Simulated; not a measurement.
# Cl4Ru, LDA +U with spin-orbit coupling: a self-consistent calculation at fixed positions

Program: an electronic-structure code (development build), plane waves with its own PAW datasets. The cell is a known structure type with other elements put in, at an estimated volume. It was generated, and needn't be a real material.

## Input

Lengths are in Å, energies in eV and positions fractional. Keys for the starting density, mixing and convergence are left out.

```yaml
crystal:
  lattice:
    - [3.924614, 4.121117, 0.0]
    - [3.924614, -4.121117, 0.0]
    - [0.0, 0.0, -3.524183]
  atoms:
    - { symbol: Cl, position: [0.1894, 0.8106, 0.5] }
    - { symbol: Cl, position: [0.8106, 0.1894, 0.5] }
    - { symbol: Ru, position: [0.0, 0.0, 0.0], spin: 2, spin_axis: [0.0, 0.0, -1.0] }
    - { symbol: Cl, position: [0.2852, 0.2852, 0.0] }
    - { symbol: Cl, position: [0.7148, 0.7148, 0.0] }
kpoints:
  mp_grid: { grid: [3, 3, 5], shift: [0.0, 0.0, 0.5] }
magnetization:
  noncollinear: true
  spin_orbit: true
scf:
  occupations: { method: fermi_dirac, width: 0.0839 }
hamiltonian:
  pseudopotentials: { kind: paw_fr }
  xc: lda
  hubbard:
    projectors: all-electron-ortho-atomic
    sites: [{ species: Ru, l: d, u_eff: 3.97 }]
basis:
  ecutwfc: 420
```

## Result

- Free energy: -9935.2699 eV per cell, -1987.0540 eV per atom (its zero depends on the PAW datasets)
- Energy extrapolated to zero smearing: -9935.2689 eV per cell
- Valence electrons: 44
- k-points at the start of the run: 12
- Spin: spinor wavefunctions
- Total spin moment of the cell: about (0.0, 0.0, -2.0) μB

Electrons near each atom are the smooth valence density's integral over a sphere (radii in Å: Cl 1.28, Ru 1.40). The spheres may overlap, only waves up to 11 Å⁻¹ are summed, and the values aren't ionic charges. The spin moments are the program's own, under a smooth weight round each atom that overlaps its neighbours', so an atom can show some of a neighbour's spin and they needn't add up to the total.

| Atom | Electrons | Spin moment (x, y, z), μB |
|---|---|---|
| Cl 1 | 6.22 | 0.00, 0.00, -0.05 |
| Cl 2 | 6.22 | 0.00, 0.00, -0.05 |
| Ru 3 | 15.32 | 0.00, 0.00, -1.13 |
| Cl 4 | 6.18 | 0.00, 0.00, -0.22 |
| Cl 5 | 6.18 | 0.00, 0.00, -0.22 |

Eigenvalues of the Hubbard occupation matrices (spin and orbital together):

- Ru 3 4d: 0.36 0.41 0.43 0.50 0.52 0.57 0.98 0.98 0.99 0.99

Long-wave Fourier components of the smooth valence density, as the integral over the cell of the density times exp(-iG·r), in electrons:

| h k l | d, Å | Re | Im |
|---|---|---|---|
| 0 1 0 | 5.684 | 15.2 | 0.00 |
| 1 0 0 | 5.684 | 15.2 | 0.00 |
| 1 -1 0 | 4.121 | 14.5 | 0.00 |
| 1 1 0 | 3.925 | 12.1 | 0.00 |
| 0 0 1 | 3.524 | 10.7 | 0.00 |
| 0 1 1 | 2.995 | 5.46 | 0.00 |
| 0 1 -1 | 2.995 | 5.46 | 0.00 |
| 1 0 1 | 2.995 | 5.46 | 0.00 |
| 1 0 -1 | 2.995 | 5.46 | 0.00 |
| 0 2 0 | 2.842 | -1.23 | 0.00 |
| 2 0 0 | 2.842 | -1.23 | 0.00 |
| 1 -1 1 | 2.678 | 18.4 | 0.00 |
| 1 -1 -1 | 2.678 | 18.4 | 0.00 |
| 1 1 1 | 2.622 | -2.25 | 0.00 |

This state isn't known to be the ground state.
